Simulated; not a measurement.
# Bi2O4Br2Sr2, PBEsol: a self-consistent calculation at fixed positions

Program: an electronic-structure code (development build), plane waves with its own PAW datasets. The cell is strained, with displaced atoms. It was generated, and needn't be a real material.

## Input

Lengths are in Å, energies in eV and positions fractional. Keys for the starting density, mixing and convergence are left out.

```yaml
crystal:
  lattice:
    - [5.537889, -0.138161, 0.032147]
    - [2.922549, -6.390172, 0.009259]
    - [-0.03147, -0.006001, -5.489488]
  atoms:
    - { symbol: Bi, position: [0.105877, 0.818087, 0.705352] }
    - { symbol: Bi, position: [0.910128, 0.128783, 0.22294] }
    - { symbol: O, position: [0.219018, 0.005989, 0.929672] }
    - { symbol: O, position: [0.695086, 0.032378, 0.4779] }
    - { symbol: O, position: [0.794381, 0.986613, 0.968648] }
    - { symbol: O, position: [0.249639, 0.985408, 0.421457] }
    - { symbol: Br, position: [0.811214, 0.459946, 0.707296] }
    - { symbol: Br, position: [0.188002, 0.543493, 0.295886] }
    - { symbol: Sr, position: [0.45507, 0.182459, 0.751223] }
    - { symbol: Sr, position: [0.598783, 0.809321, 0.252217] }
kpoints:
  mp_grid: { grid: [4, 3, 4], shift: [0.0, 0.5, 0.0] }
magnetization:
  spin_polarized: false
scf:
  occupations: { method: fermi_dirac }
  lower_state_search: "off"
hamiltonian:
  pseudopotentials: { kind: paw }
  xc: pbesol
basis:
  ecutwfc: 420
```

## Result

- Free energy: -39190.0670 eV per cell, -3919.0067 eV per atom (its zero depends on the PAW datasets)
- Energy extrapolated to zero smearing: -39190.0670 eV per cell
- Valence electrons: 88
- k-points at the start of the run: 26
- Spin: not polarised

Electrons near each atom are the smooth valence density's integral over a sphere (radii in Å: Bi 1.40, O 0.95, Br 1.40, Sr 1.40). The spheres may overlap, only waves up to 11 Å⁻¹ are summed, and the values aren't ionic charges.

| Atom | Electrons |
|---|---|
| Bi 1 | 12.85 |
| Bi 2 | 13.23 |
| O 3 | 5.71 |
| O 4 | 5.79 |
| O 5 | 5.84 |
| O 6 | 5.79 |
| Br 7 | 6.09 |
| Br 8 | 6.15 |
| Sr 9 | 8.55 |
| Sr 10 | 8.44 |

Long-wave Fourier components of the smooth valence density, as the integral over the cell of the density times exp(-iG·r), in electrons:

| h k l | d, Å | Re | Im |
|---|---|---|---|
| 0 1 0 | 6.315 | 31.6 | 2.17 |
| 0 0 1 | 5.489 | -4.23 | -0.22 |
| 1 1 0 | 5.162 | 10.9 | 3.95 |
| 1 0 0 | 4.979 | 10.4 | 0.87 |
| 0 1 1 | 4.148 | 0.42 | -5.61 |
| 0 1 -1 | 4.138 | 4.79 | -0.59 |
| 1 1 -1 | 3.779 | 8.57 | -2.26 |
| 1 1 1 | 3.742 | -5.58 | -1.46 |
| 1 0 -1 | 3.709 | -5.64 | 3.23 |
| 1 0 1 | 3.667 | 10.5 | 1.81 |
| 1 2 0 | 3.433 | 8.45 | 0.74 |
| 1 -1 0 | 3.274 | -4.23 | -0.95 |
| 0 2 0 | 3.158 | 10.7 | -3.12 |
| 1 2 -1 | 2.917 | 29.1 | -0.30 |

This state isn't known to be the ground state.
